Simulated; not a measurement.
# RuGeCa3, a composed functional: a self-consistent calculation at fixed positions

Program: an electronic-structure code (development build), plane waves with its own PAW datasets. The cell is a known structure type with other elements put in, at an estimated volume. It was generated, and needn't be a real material.

## Input

Lengths are in Å, energies in eV and positions fractional. Keys for the starting density, mixing and convergence are left out.

```yaml
crystal:
  lattice:
    - [4.834278, 0.0, 0.0]
    - [0.0, 4.834278, 0.0]
    - [0.0, 0.0, 4.834278]
  atoms:
    - { symbol: Ru, position: [0.5, 0.5, 0.5], spin: 2.0 }
    - { symbol: Ge, position: [0.0, 0.0, 0.0] }
    - { symbol: Ca, position: [0.0, 0.5, 0.5] }
    - { symbol: Ca, position: [0.5, 0.0, 0.5] }
    - { symbol: Ca, position: [0.5, 0.5, 0.0] }
kpoints:
  mp_grid: { grid: [4, 4, 4], shift: [0, 0, 0] }
magnetization:
  spin_polarized: true
scf:
  occupations: { method: fermi_dirac, width: 0.0499 }
hamiltonian:
  pseudopotentials: { kind: paw }
  xc: { preset: r2scan0, exx: 0.309 }
basis:
  ecutwfc: 500
```

## Result

- Free energy: -15651.9112 eV per cell, -3130.3822 eV per atom (its zero depends on the PAW datasets)
- Energy extrapolated to zero smearing: -15651.9103 eV per cell
- Valence electrons: 60
- k-points at the start of the run: 10
- Spin: collinear
- Total spin moment of the cell: about -0.9 μB

Electrons near each atom are the smooth valence density's integral over a sphere (radii in Å: Ru 1.40, Ge 1.40, Ca 1.40). The spheres may overlap, only waves up to 11 Å⁻¹ are summed, and the values aren't ionic charges. The spin moments are the program's own, from other spheres that don't overlap.

| Atom | Electrons | Spin moment, μB |
|---|---|---|
| Ru 1 | 15.93 | -0.06 |
| Ge 2 | 12.73 | -0.42 |
| Ca 3 | 8.83 | -0.02 |
| Ca 4 | 8.83 | -0.02 |
| Ca 5 | 8.83 | -0.03 |

Long-wave Fourier components of the smooth valence density, as its integral over the cell times exp(-iG·r), in electrons:

| h k l | d, Å | Re | Im |
|---|---|---|---|
| 0 0 1 | 4.834 | -8.92 | 0.00 |
| 0 1 0 | 4.834 | -8.87 | 0.00 |
| 1 0 0 | 4.834 | -8.87 | 0.00 |
| 0 1 1 | 3.418 | 15.3 | 0.00 |
| 0 1 -1 | 3.418 | 15.3 | 0.00 |
| 1 0 1 | 3.418 | 15.3 | 0.00 |
| 1 0 -1 | 3.418 | 15.3 | 0.00 |
| 1 1 0 | 3.418 | 15.3 | 0.00 |
| 1 -1 0 | 3.418 | 15.3 | 0.00 |
| 1 1 1 | 2.791 | 15.8 | 0.00 |
| 1 1 -1 | 2.791 | 15.8 | 0.00 |
| 1 -1 1 | 2.791 | 15.8 | 0.00 |
| 1 -1 -1 | 2.791 | 15.8 | 0.00 |
| 0 0 2 | 2.417 | 29.8 | 0.00 |

This state isn't known to be the ground state.
